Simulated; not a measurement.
# NbCrF6, PBE +U: a self-consistent calculation at fixed positions

Program: an electronic-structure code (development build), plane waves with its own PAW datasets. The cell is strained, with displaced atoms. It was generated, and needn't be a real material.

## Input

Lengths are in Å, energies in eV and positions fractional. Keys for the starting density, mixing and convergence are left out.

```yaml
crystal:
  lattice:
    - [0.012053, 5.588031, -0.044805]
    - [5.536862, 0.012053, 0.032545]
    - [2.749629, 2.834222, -4.296526]
  atoms:
    - { symbol: Nb, position: [0.001927, 0.000671, 0.002145] }
    - { symbol: Cr, position: [0.502858, 0.500069, 0.01203] }
    - { symbol: F, position: [0.240262, 0.250628, 0.994257] }
    - { symbol: F, position: [0.248248, 0.755453, 0.000164] }
    - { symbol: F, position: [0.758039, 0.755862, 0.001788] }
    - { symbol: F, position: [0.758035, 0.246801, 0.003881] }
    - { symbol: F, position: [0.21276, 0.217802, 0.566358] }
    - { symbol: F, position: [0.779834, 0.779326, 0.427051] }
kpoints:
  mp_grid: { grid: [4, 4, 4], shift: [0.5, 0.0, 0.5] }
magnetization:
  spin_polarized: true
scf:
  occupations: { method: fermi_dirac, width: 0.0173 }
hamiltonian:
  pseudopotentials: { kind: paw }
  xc: pbe
  hubbard:
    projectors: all-electron-ortho-atomic
    sites:
      - { species: Cr, l: d, u_eff: 4.06 }
      - { species: Nb, l: d, u_eff: 2.26 }
basis:
  ecutwfc: 420
```

## Result

- Free energy: -12781.5027 eV per cell, -1597.6878 eV per atom (its zero depends on the PAW datasets)
- Energy extrapolated to zero smearing: -12781.5027 eV per cell
- Valence electrons: 69
- k-points at the start of the run: 32
- Spin: collinear
- Total spin moment of the cell: about 3.0 μB

Electrons near each atom are the smooth valence density's integral over a sphere (radii in Å: Nb 1.40, Cr 1.40, F 0.96). The spheres may overlap, only waves up to 11 Å⁻¹ are summed, and the values aren't ionic charges. The spin moments are the program's own, from other spheres that don't overlap.

| Atom | Electrons | Spin moment, μB |
|---|---|---|
| Nb 1 | 12.64 | -0.40 |
| Cr 2 | 13.17 | 3.09 |
| F 3 | 6.81 | -0.03 |
| F 4 | 6.81 | -0.03 |
| F 5 | 6.81 | -0.02 |
| F 6 | 6.81 | -0.02 |
| F 7 | 6.78 | 0.02 |
| F 8 | 6.80 | 0.02 |

Long-wave Fourier components of the smooth valence density, as its integral over the cell times exp(-iG·r), in electrons:

| h k l | d, Å | Re | Im |
|---|---|---|---|
| 1 0 1 | 4.717 | 2.45 | 0.96 |
| 0 1 0 | 4.677 | 0.96 | -0.02 |
| 1 0 0 | 4.648 | 1.72 | 0.14 |
| 0 1 1 | 4.627 | 1.76 | 0.79 |
| 0 0 1 | 4.290 | 33.6 | -1.18 |
| 1 1 1 | 3.942 | 31.2 | -1.05 |
| 1 -1 0 | 3.924 | 31.2 | 0.40 |
| 1 -1 1 | 2.924 | 5.73 | -0.66 |
| 1 1 2 | 2.907 | 5.88 | -3.21 |
| 1 1 0 | 2.898 | 5.66 | -0.73 |
| 1 -1 -1 | 2.868 | 5.76 | 0.76 |
| 2 0 1 | 2.794 | 4.57 | -0.23 |
| 0 2 1 | 2.768 | 4.44 | 0.16 |
| 1 0 2 | 2.562 | -7.17 | 0.78 |

This state isn't known to be the ground state.
